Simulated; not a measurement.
# B5H9AgMg2Pr, PBE: a self-consistent calculation at fixed positions

Program: an electronic-structure code (development build), plane waves with its own PAW datasets. The cell is a stack of two films. It was generated, and needn't be a real material.

## Input

Lengths are in Å, energies in eV and positions fractional. Keys for the starting density, mixing and convergence are left out.

```yaml
crystal:
  lattice:
    - [5.43444, 0.037841, -0.02546]
    - [-0.051901, -7.443247, 0.006396]
    - [-0.030706, -0.005624, 6.23159]
  atoms:
    - { symbol: B, position: [0.072233, 0.169984, 0.279927] }
    - { symbol: H, position: [0.448239, 0.648824, 0.097157] }
    - { symbol: H, position: [0.957428, 0.491227, 0.294718] }
    - { symbol: H, position: [0.458765, 0.656935, 0.47429] }
    - { symbol: H, position: [0.945156, 0.833302, 0.28227] }
    - { symbol: H, position: [0.26922, 0.150058, 0.283502] }
    - { symbol: B, position: [0.860114, 0.161098, 0.490684] }
    - { symbol: B, position: [0.856147, 0.346299, 0.267872] }
    - { symbol: B, position: [0.853364, 0.171732, 0.076805] }
    - { symbol: B, position: [0.877018, 0.979743, 0.278094] }
    - { symbol: H, position: [0.67409, 0.293006, 0.468043] }
    - { symbol: H, position: [0.7016, 0.30651, 0.139323] }
    - { symbol: H, position: [0.692312, 0.020246, 0.11767] }
    - { symbol: H, position: [0.694782, 0.028329, 0.439724] }
    - { symbol: Ag, position: [0.769962, 0.109879, 0.784813] }
    - { symbol: Mg, position: [0.272217, 0.347988, 0.785449] }
    - { symbol: Mg, position: [0.258455, 0.838922, 0.776163] }
    - { symbol: Pr, position: [0.789646, 0.601045, 0.793644] }
kpoints:
  mp_grid: { grid: [4, 3, 3], shift: [0.0, 0.5, 0.5] }
magnetization:
  spin_polarized: false
scf:
  occupations: { method: fermi_dirac }
  lower_state_search: "off"
hamiltonian:
  pseudopotentials: { kind: paw }
  xc: pbe
basis:
  ecutwfc: 420
```

## Result

- Free energy: -19286.6372 eV per cell, -1071.4798 eV per atom (its zero depends on the PAW datasets)
- Energy extrapolated to zero smearing: -19286.2924 eV per cell
- Valence electrons: 76
- k-points at the start of the run: 19
- Spin: not polarised

Electrons near each atom are the smooth valence density's integral over a sphere (radii in Å: B 1.15, H 0.66, Ag 1.40, Mg 1.40, Pr 1.40). The spheres may overlap, only waves up to 11 Å⁻¹ are summed, and the values aren't ionic charges.

| Atom | Electrons |
|---|---|
| B 1 | 3.68 |
| H 2 | 0.53 |
| H 3 | 0.75 |
| H 4 | 0.53 |
| H 5 | 0.80 |
| H 6 | 0.87 |
| B 7 | 3.38 |
| B 8 | 3.47 |
| B 9 | 3.48 |
| B 10 | 3.34 |
| H 11 | 0.65 |
| H 12 | 0.84 |
| H 13 | 0.69 |
| H 14 | 0.72 |
| Ag 15 | 18.53 |
| Mg 16 | 8.74 |
| Mg 17 | 8.75 |
| Pr 18 | 10.36 |

Long-wave Fourier components of the smooth valence density, as its integral over the cell times exp(-iG·r), in electrons:

| h k l | d, Å | Re | Im |
|---|---|---|---|
| 0 1 0 | 7.443 | 9.57 | -13.5 |
| 0 0 1 | 6.231 | 7.19 | 30.2 |
| 1 0 0 | 5.434 | 9.45 | 16.7 |
| 0 1 1 | 4.782 | -0.59 | 1.70 |
| 0 1 -1 | 4.774 | -0.09 | -2.24 |
| 1 -1 0 | 4.418 | -6.04 | 12.7 |
| 1 1 0 | 4.360 | 13.2 | 3.70 |
| 1 0 -1 | 4.115 | 2.49 | 4.60 |
| 1 0 1 | 4.076 | -2.95 | -1.37 |
| 0 2 0 | 3.721 | -3.05 | -10.6 |
| 1 -1 -1 | 3.619 | 1.69 | 5.90 |
| 1 -1 1 | 3.589 | -3.44 | -4.81 |
| 1 1 -1 | 3.584 | 7.98 | -1.92 |
| 1 1 1 | 3.561 | -7.63 | 4.87 |

This state isn't known to be the ground state.
